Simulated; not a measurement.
# O8Zn2Ag4Sb2, LDA: a self-consistent calculation at fixed positions

Program: an electronic-structure code (development build), plane waves with its own PAW datasets. The cell is a slab in vacuum. It was generated, and needn't be a real material.

## Input

Lengths are in Å, energies in eV and positions fractional. Keys for the starting density, mixing and convergence are left out.

```yaml
crystal:
  lattice:
    - [5.636961, 0.0, 0.0]
    - [0.258111, -5.725716, 0.0]
    - [0.0, 0.0, 23.15291056]
  atoms:
    - { symbol: O, position: [0.323069, 0.769316, 0.47579691] }
    - { symbol: O, position: [0.797699, 0.228199, 0.6311963] }
    - { symbol: Zn, position: [0.996099, 0.186307, 0.39207116] }
    - { symbol: Zn, position: [0.484428, 0.807491, 0.55270824] }
    - { symbol: O, position: [0.393172, 0.644261, 0.62503236] }
    - { symbol: O, position: [0.911668, 0.358723, 0.46704625] }
    - { symbol: O, position: [0.371466, 0.107514, 0.55786724] }
    - { symbol: O, position: [0.885725, 0.887191, 0.40412326] }
    - { symbol: Ag, position: [0.965916, 0.711601, 0.62774469] }
    - { symbol: Ag, position: [0.480544, 0.308734, 0.46699283] }
    - { symbol: Sb, position: [0.972277, 0.68223, 0.47294379] }
    - { symbol: Sb, position: [0.464009, 0.318789, 0.63287553] }
    - { symbol: O, position: [0.328543, 0.174248, 0.36712447] }
    - { symbol: O, position: [0.824359, 0.841882, 0.52659778] }
    - { symbol: Ag, position: [0.99204, 0.206418, 0.54661577] }
    - { symbol: Ag, position: [0.507931, 0.800633, 0.39054281] }
kpoints:
  mp_grid: { grid: [3, 3, 1], shift: [0.0, 0.0, 0.0] }
magnetization:
  spin_polarized: false
scf:
  occupations: { method: fermi_dirac }
  lower_state_search: "off"
hamiltonian:
  pseudopotentials: { kind: paw }
  xc: lda
efield:
  axis: 3
  dipole_correction: true
basis:
  ecutwfc: 420
```

## Result

- Free energy: -53423.5853 eV per cell, -3338.9741 eV per atom (its zero depends on the PAW datasets)
- Energy extrapolated to zero smearing: -53423.5416 eV per cell
- Valence electrons: 178
- k-points at the start of the run: 5
- Spin: not polarised

Electrons near each atom are the smooth valence density's integral over a sphere (radii in Å: O 0.95, Zn 1.40, Ag 1.40, Sb 1.40). The spheres may overlap, only waves up to 11 Å⁻¹ are summed, and the values aren't ionic charges.

| Atom | Electrons |
|---|---|
| O 1 | 5.55 |
| O 2 | 5.55 |
| Zn 3 | 11.56 |
| Zn 4 | 11.95 |
| O 5 | 5.63 |
| O 6 | 5.67 |
| O 7 | 5.61 |
| O 8 | 5.62 |
| Ag 9 | 17.72 |
| Ag 10 | 17.79 |
| Sb 11 | 14.04 |
| Sb 12 | 13.45 |
| O 13 | 5.39 |
| O 14 | 5.79 |
| Ag 15 | 18.13 |
| Ag 16 | 17.90 |

Long-wave Fourier components of the smooth valence density, as its integral over the cell times exp(-iG·r), in electrons:

| h k l | d, Å | Re | Im |
|---|---|---|---|
| 0 0 1 | 23.153 | -150 | 9.79 |
| 0 0 2 | 11.576 | 80.7 | -10.5 |
| 0 0 3 | 7.718 | -9.03 | 1.06 |
| 0 0 4 | 5.788 | -31.5 | 10.7 |
| 0 1 0 | 5.726 | 6.15 | 0.21 |
| 1 0 0 | 5.631 | -0.59 | 0.98 |
| 0 1 1 | 5.558 | -5.06 | -11.0 |
| 0 1 -1 | 5.558 | -6.25 | 11.8 |
| 1 0 1 | 5.472 | -3.42 | 4.54 |
| 1 0 -1 | 5.472 | 1.51 | -6.86 |
| 0 1 2 | 5.132 | 2.19 | 10.8 |
| 0 1 -2 | 5.132 | 5.25 | -15.4 |
| 1 0 2 | 5.064 | 6.71 | -7.36 |
| 1 0 -2 | 5.064 | 1.99 | 10.1 |

This state isn't known to be the ground state.
